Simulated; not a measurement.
# O2Ge2Ti2, a composed functional: a self-consistent calculation at fixed positions

Program: an electronic-structure code (development build), plane waves with its own PAW datasets. The cell is a known structure type with other elements put in, then strained and with its atoms displaced. It was generated, and needn't be a real material.

## Input

Lengths are in Å, energies in eV and positions fractional. Keys for the starting density, mixing and convergence are left out.

```yaml
crystal:
  lattice:
    - [3.545099, 0.011888, -0.033491]
    - [0.010554, 3.127338, 0.029477]
    - [-0.071166, 0.070556, 7.666233]
  atoms:
    - { symbol: O, position: [0.756785, 0.757777, 0.936007] }
    - { symbol: O, position: [0.250085, 0.271784, 0.048699] }
    - { symbol: Ge, position: [0.249213, 0.215283, 0.662505] }
    - { symbol: Ge, position: [0.775016, 0.748168, 0.322414] }
    - { symbol: Ti, position: [0.24497, 0.749323, 0.88754], spin: 1.0 }
    - { symbol: Ti, position: [0.724158, 0.256963, 0.115791], spin: -1.0 }
kpoints:
  mp_grid: { grid: [3, 4, 1], shift: [0, 0, 0] }
magnetization:
  spin_polarized: true
scf:
  occupations: { method: fermi_dirac }
hamiltonian:
  pseudopotentials: { kind: paw }
  xc: { preset: r2scan0, exx: 0.137 }
total_charge: 1
basis:
  ecutwfc: 500
```

## Result

The hybrid ran on the mesh above. Its free energy and density were then corrected to a 5×6×3 mesh, by adding the change that an r2SCAN run showed between the two meshes.

- Free energy: -14759.3238 eV per cell, -2459.8873 eV per atom (its zero depends on the PAW datasets)
- Valence electrons: 63
- k-points at the start of the run: 7
- Spin: collinear
- Total spin moment of the cell: about 0.2 μB

Electrons near each atom are the smooth valence density's integral over a sphere (radii in Å: O 0.95, Ge 1.40, Ti 1.40). The spheres may overlap, only waves up to 11 Å⁻¹ are summed, and the values aren't ionic charges. The spin moments are the program's own, from other spheres that don't overlap.

| Atom | Electrons | Spin moment, μB |
|---|---|---|
| O 1 | 5.95 | 0.01 |
| O 2 | 5.98 | 0.00 |
| Ge 3 | 12.80 | 0.06 |
| Ge 4 | 12.93 | -0.01 |
| Ti 5 | 12.40 | 0.01 |
| Ti 6 | 12.23 | 0.08 |

Long-wave Fourier components of the smooth valence density, as its integral over the cell times exp(-iG·r), in electrons:

| h k l | d, Å | Re | Im |
|---|---|---|---|
| 0 0 1 | 7.664 | 14.6 | -0.26 |
| 0 0 2 | 3.832 | -1.97 | -0.44 |
| 1 0 0 | 3.545 | 0.82 | -0.21 |
| 1 0 -1 | 3.240 | -25.6 | 0.88 |
| 1 0 1 | 3.194 | 22.9 | 0.28 |
| 0 1 0 | 3.127 | 1.26 | 0.28 |
| 0 1 1 | 2.914 | 2.34 | 2.96 |
| 0 1 -1 | 2.876 | -5.65 | -1.64 |
| 1 0 -2 | 2.627 | 6.42 | -4.56 |
| 1 0 2 | 2.578 | -8.06 | 0.26 |
| 0 0 3 | 2.555 | 14.3 | 3.25 |
| 0 1 2 | 2.445 | -31.8 | -2.69 |
| 0 1 -2 | 2.401 | 29.0 | -0.62 |
| 1 1 0 | 2.353 | -11.9 | 1.11 |

This state isn't known to be the ground state. A hybrid can settle in a wrong state on a partly filled d or f shell, so these values are doubtful.
